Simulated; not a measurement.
# Eu2H2Ge2As2, r2SCAN +U: a self-consistent calculation at fixed positions

Program: an electronic-structure code (development build), plane waves with its own PAW datasets. The cell is a known structure type with other elements put in, at an estimated volume. It was generated, and needn't be a real material.

## Input

Lengths are in Å, energies in eV and positions fractional. Keys for the starting density, mixing and convergence are left out.

```yaml
crystal:
  lattice:
    - [4.25056226, 0.0, 0.0]
    - [0.0, 4.25056226, 0.0]
    - [0.0, 0.0, 8.13814252]
  atoms:
    - { symbol: Eu, position: [0.25, 0.25, 0.6709], spin: 7.0 }
    - { symbol: Eu, position: [0.75, 0.75, 0.3291], spin: 7.0 }
    - { symbol: H, position: [0.25, 0.75, 0.5] }
    - { symbol: H, position: [0.75, 0.25, 0.5] }
    - { symbol: Ge, position: [0.25, 0.25, 0.1643] }
    - { symbol: Ge, position: [0.75, 0.75, 0.8357] }
    - { symbol: As, position: [0.75, 0.25, 0.0] }
    - { symbol: As, position: [0.25, 0.75, 0.0] }
kpoints:
  mp_grid: { grid: [4, 4, 3], shift: [0.0, 0.0, 0.5] }
magnetization:
  spin_polarized: true
scf:
  occupations: { method: fermi_dirac }
  lower_state_search: "off"
hamiltonian:
  pseudopotentials: { kind: paw }
  xc: r2scan
  hubbard:
    projectors: all-electron-ortho-atomic
    sites: [{ species: Eu, l: f, u_eff: 4.55 }]
basis:
  ecutwfc: 500
```

## Result

- Free energy: -35928.9642 eV per cell, -4491.1205 eV per atom (its zero depends on the PAW datasets)
- Energy extrapolated to zero smearing: -35928.9463 eV per cell
- Valence electrons: 94
- k-points at the start of the run: 12
- Spin: collinear
- Total spin moment of the cell: about 14.1 μB

Electrons near each atom are the smooth valence density's integral over a sphere (radii in Å: Eu 1.40, H 0.66, Ge 1.40, As 1.40). The spheres may overlap, only waves up to 11 Å⁻¹ are summed, and the values aren't ionic charges. The spin moments are the program's own, from other spheres that don't overlap.

| Atom | Electrons | Spin moment, μB |
|---|---|---|
| Eu 1 | 14.82 | 6.80 |
| Eu 2 | 14.82 | 6.80 |
| H 3 | 0.64 | -0.02 |
| H 4 | 0.64 | -0.02 |
| Ge 5 | 13.19 | 0.00 |
| Ge 6 | 13.19 | 0.00 |
| As 7 | 14.38 | -0.02 |
| As 8 | 14.38 | -0.02 |

Long-wave Fourier components of the smooth valence density, as its integral over the cell times exp(-iG·r), in electrons:

| h k l | d, Å | Re | Im |
|---|---|---|---|
| 0 0 1 | 8.138 | 24.9 | 0.00 |
| 0 0 2 | 4.069 | 1.67 | 0.00 |
| 0 1 1 | 3.768 | 1.63 | 0.00 |
| 0 1 -1 | 3.768 | -1.63 | 0.00 |
| 1 0 1 | 3.768 | 1.63 | 0.00 |
| 1 0 -1 | 3.768 | -1.63 | 0.00 |
| 1 1 0 | 3.006 | -17.3 | 0.00 |
| 1 -1 0 | 3.006 | 17.3 | 0.00 |
| 0 1 2 | 2.939 | -32.9 | 0.00 |
| 0 1 -2 | 2.939 | 32.9 | 0.00 |
| 1 0 2 | 2.939 | -32.9 | 0.00 |
| 1 0 -2 | 2.939 | 32.9 | 0.00 |
| 1 1 1 | 2.820 | 17.1 | 0.00 |
| 1 1 -1 | 2.820 | 17.1 | 0.00 |

This state isn't known to be the ground state.
